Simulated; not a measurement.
# Si2Al2Sr3, a composed functional: a self-consistent calculation at fixed positions

Program: an electronic-structure code (development build), plane waves with its own PAW datasets. The cell is strained, with displaced atoms. It was generated, and needn't be a real material.

## Input

Lengths are in Å, energies in eV and positions fractional. Keys for the starting density, mixing and convergence are left out.

```yaml
crystal:
  lattice:
    - [0.108843, 0.046804, 4.697539]
    - [4.13848, -0.023064, 0.091812]
    - [1.961009, 9.703608, -2.210755]
  atoms:
    - { symbol: Si, position: [0.382391, 0.638776, 0.726839] }
    - { symbol: Si, position: [0.669502, 0.373612, 0.271519] }
    - { symbol: Al, position: [0.432213, 0.051643, 0.863459] }
    - { symbol: Al, position: [0.549123, 0.942309, 0.136044] }
    - { symbol: Sr, position: [0.97875, 0.515741, 0.000152] }
    - { symbol: Sr, position: [0.169597, 0.824495, 0.362299] }
    - { symbol: Sr, position: [0.824991, 0.154992, 0.633951] }
kpoints:
  mp_grid: { grid: [2, 3, 1], shift: [0, 0, 0] }
magnetization:
  spin_polarized: false
scf:
  occupations: { method: fermi_dirac, width: 0.015 }
hamiltonian:
  pseudopotentials: { kind: paw }
  xc:
    exchange: pbe
    correlation: pbe
    exx: { coeff: 0.383, omega: 0.159 }
basis:
  ecutwfc: 420
```

## Result

The hybrid ran on the mesh above. Its free energy and density were then corrected to a 4×5×2 mesh, by adding the change that a PBE run showed between the two meshes.

- Free energy: -12996.6720 eV per cell, -1856.6674 eV per atom (its zero depends on the PAW datasets)
- Valence electrons: 44
- k-points at the start of the run: 4
- Spin: not polarised

Electrons near each atom are the smooth valence density's integral over a sphere (radii in Å: Si 1.40, Al 1.40, Sr 1.40). The spheres may overlap, only waves up to 11 Å⁻¹ are summed, and the values aren't ionic charges.

| Atom | Electrons |
|---|---|
| Si 1 | 3.31 |
| Si 2 | 3.31 |
| Al 3 | 2.19 |
| Al 4 | 2.18 |
| Sr 5 | 8.04 |
| Sr 6 | 8.04 |
| Sr 7 | 8.03 |

Long-wave Fourier components of the smooth valence density, as its integral over the cell times exp(-iG·r), in electrons:

| h k l | d, Å | Re | Im |
|---|---|---|---|
| 0 0 1 | 9.737 | -0.37 | -0.15 |
| 0 0 2 | 4.868 | -0.45 | -0.11 |
| 1 0 0 | 4.583 | 7.26 | 1.36 |
| 1 0 -1 | 4.542 | 5.58 | 1.37 |
| 0 1 0 | 4.055 | -0.35 | 1.18 |
| 0 1 1 | 4.035 | -2.75 | 1.05 |
| 1 0 1 | 3.840 | -3.04 | -0.11 |
| 1 0 -2 | 3.768 | -2.57 | 0.32 |
| 0 1 -1 | 3.506 | -12.5 | -0.15 |
| 0 1 2 | 3.469 | -12.0 | -0.42 |
| 0 0 3 | 3.245 | 13.6 | 0.29 |
| 1 1 0 | 3.175 | 6.20 | -0.04 |
| 1 -1 -1 | 3.035 | 5.89 | -1.94 |
| 1 0 2 | 3.027 | 13.4 | 0.81 |

This state isn't known to be the ground state.
